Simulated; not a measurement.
# Pb2Sb2O4Cl2, a composed functional: a self-consistent calculation at fixed positions

Program: an electronic-structure code (development build), plane waves with its own PAW datasets. The cell is strained, with displaced atoms. It was generated, and needn't be a real material.

## Input

Lengths are in Å, energies in eV and positions fractional. Keys for the starting density, mixing and convergence are left out.

```yaml
crystal:
  lattice:
    - [5.628659, -0.008392, 0.008894]
    - [2.8235, -6.181456, 0.012597]
    - [-0.008648, 0.007252, -5.533133]
  atoms:
    - { symbol: Pb, position: [0.384192, 0.239774, 0.748268] }
    - { symbol: Pb, position: [0.615008, 0.761435, 0.246811] }
    - { symbol: Sb, position: [0.085847, 0.840286, 0.753145] }
    - { symbol: Sb, position: [0.908636, 0.161251, 0.250469] }
    - { symbol: O, position: [0.221848, 0.000686, 0.005294] }
    - { symbol: O, position: [0.786232, 0.006178, 0.500837] }
    - { symbol: O, position: [0.788017, 0.999504, 0.999215] }
    - { symbol: O, position: [0.22954, 0.003249, 0.505805] }
    - { symbol: Cl, position: [0.740803, 0.501634, 0.737328] }
    - { symbol: Cl, position: [0.257804, 0.487014, 0.247964] }
kpoints:
  mp_grid: { grid: [4, 3, 3], shift: [0.5, 0.0, 0.0] }
magnetization:
  spin_polarized: false
scf:
  occupations: { method: cold, width: 0.0393 }
  lower_state_search: "off"
hamiltonian:
  pseudopotentials: { kind: paw }
  xc: { exchange: { pbe: 0.88, slater: 0.12 }, correlation: lyp }
basis:
  ecutwfc: 420
```

## Result

- Free energy: -41012.0610 eV per cell, -4101.2061 eV per atom (its zero depends on the PAW datasets)
- Energy extrapolated to zero smearing: -41012.0610 eV per cell
- Valence electrons: 96
- k-points at the start of the run: 18
- Spin: not polarised

Electrons near each atom are the smooth valence density's integral over a sphere (radii in Å: Pb 1.40, Sb 1.40, O 0.95, Cl 1.28). The spheres may overlap, only waves up to 11 Å⁻¹ are summed, and the values aren't ionic charges.

| Atom | Electrons |
|---|---|
| Pb 1 | 11.78 |
| Pb 2 | 11.77 |
| Sb 3 | 13.20 |
| Sb 4 | 13.24 |
| O 5 | 5.69 |
| O 6 | 5.71 |
| O 7 | 5.72 |
| O 8 | 5.66 |
| Cl 9 | 6.19 |
| Cl 10 | 6.19 |

Long-wave Fourier components of the smooth valence density, as its integral over the cell times exp(-iG·r), in electrons:

| h k l | d, Å | Re | Im |
|---|---|---|---|
| 0 1 0 | 6.177 | 25.7 | -0.86 |
| 0 0 1 | 5.533 | -0.08 | 0.06 |
| 1 1 0 | 5.128 | 10.4 | 0.04 |
| 1 0 0 | 5.116 | 7.73 | 0.12 |
| 0 1 -1 | 4.127 | 0.07 | 0.70 |
| 0 1 1 | 4.116 | 0.79 | 0.87 |
| 1 1 -1 | 3.768 | 12.9 | 0.14 |
| 1 0 -1 | 3.760 | -13.4 | -0.50 |
| 1 1 1 | 3.754 | -12.4 | 0.70 |
| 1 0 1 | 3.753 | 14.2 | -0.17 |
| 1 2 0 | 3.328 | 16.6 | -0.30 |
| 1 -1 0 | 3.319 | 14.3 | -0.08 |
| 0 2 0 | 3.089 | 2.58 | 0.17 |
| 1 2 -1 | 2.857 | 34.2 | 0.40 |

This state isn't known to be the ground state.
